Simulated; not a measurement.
# OsYBa2O6, PBE +U with spin-orbit coupling: a self-consistent calculation at fixed positions

Program: an electronic-structure code (development build), plane waves with its own PAW datasets. The cell is a known structure type with other elements put in, at an estimated volume. It was generated, and needn't be a real material.

## Input

Lengths are in Å, energies in eV and positions fractional. Keys for the starting density, mixing and convergence are left out.

```yaml
crystal:
  lattice:
    - [0.0, 4.17713651, 4.17713651]
    - [4.17713651, 0.0, 4.17713651]
    - [4.17713651, 4.17713651, 0.0]
  atoms:
    - { symbol: Os, position: [0.0, 0.0, 0.0] }
    - { symbol: "Y", position: [0.5, 0.5, 0.5] }
    - { symbol: Ba, position: [0.25, 0.25, 0.25] }
    - { symbol: Ba, position: [0.75, 0.75, 0.75] }
    - { symbol: O, position: [0.76692927, 0.23307073, 0.23307073] }
    - { symbol: O, position: [0.23307073, 0.76692927, 0.76692927] }
    - { symbol: O, position: [0.23307073, 0.76692927, 0.23307073] }
    - { symbol: O, position: [0.76692927, 0.23307073, 0.76692927] }
    - { symbol: O, position: [0.23307073, 0.23307073, 0.76692927] }
    - { symbol: O, position: [0.76692927, 0.76692927, 0.23307073] }
kpoints:
  mp_grid: { grid: [4, 4, 4], shift: [0.0, 0.0, 0.0] }
magnetization:
  noncollinear: true
  spin_orbit: true
scf:
  occupations: { method: fermi_dirac }
hamiltonian:
  pseudopotentials: { kind: paw_fr }
  xc: pbe
  hubbard:
    projectors: all-electron-ortho-atomic
    sites: [{ species: Os, l: d, u_eff: 3.25 }]
basis:
  ecutwfc: 420
```

## Result

- Free energy: -30583.1842 eV per cell, -3058.3184 eV per atom (its zero depends on the PAW datasets)
- Energy extrapolated to zero smearing: -30583.1161 eV per cell
- Valence electrons: 83
- k-points at the start of the run: 8
- Spin: spinor wavefunctions, with every site's spin moment under 0.01 μB

Electrons near each atom are the smooth valence density's integral over a sphere (radii in Å: Os 1.40, Y 1.40, Ba 1.40, O 0.95). The spheres may overlap, only waves up to 11 Å⁻¹ are summed, and the values aren't ionic charges.

| Atom | Electrons |
|---|---|
| Os 1 | 15.67 |
| Y 2 | 9.19 |
| Ba 3 | 7.38 |
| Ba 4 | 7.38 |
| O 5 | 5.72 |
| O 6 | 5.72 |
| O 7 | 5.72 |
| O 8 | 5.72 |
| O 9 | 5.72 |
| O 10 | 5.72 |

Eigenvalues of the Hubbard occupation matrices (spin and orbital together):

- Os 1 5d: 0.37 0.37 0.42 0.42 0.42 0.42 0.86 0.86 0.86 0.86

Long-wave Fourier components of the smooth valence density, as its integral over the cell times exp(-iG·r), in electrons:

| h k l | d, Å | Re | Im |
|---|---|---|---|
| 0 0 1 | 4.823 | 7.97 | 0.00 |
| 0 1 0 | 4.823 | 7.97 | 0.00 |
| 1 0 0 | 4.823 | 7.97 | 0.00 |
| 1 1 1 | 4.823 | 7.97 | 0.00 |
| 0 1 1 | 4.177 | 18.4 | 0.00 |
| 1 0 1 | 4.177 | 18.4 | 0.00 |
| 1 1 0 | 4.177 | 18.4 | 0.00 |
| 0 1 -1 | 2.954 | 12.0 | 0.00 |
| 1 0 -1 | 2.954 | 12.0 | 0.00 |
| 1 1 2 | 2.954 | 12.0 | 0.00 |
| 1 2 1 | 2.954 | 12.0 | 0.00 |
| 1 -1 0 | 2.954 | 12.0 | 0.00 |
| 2 1 1 | 2.954 | 12.0 | 0.00 |
| 0 1 2 | 2.519 | 2.24 | 0.00 |

A later search on this cell and these settings reached a state 43 meV per atom lower, so the state above isn't the ground state.
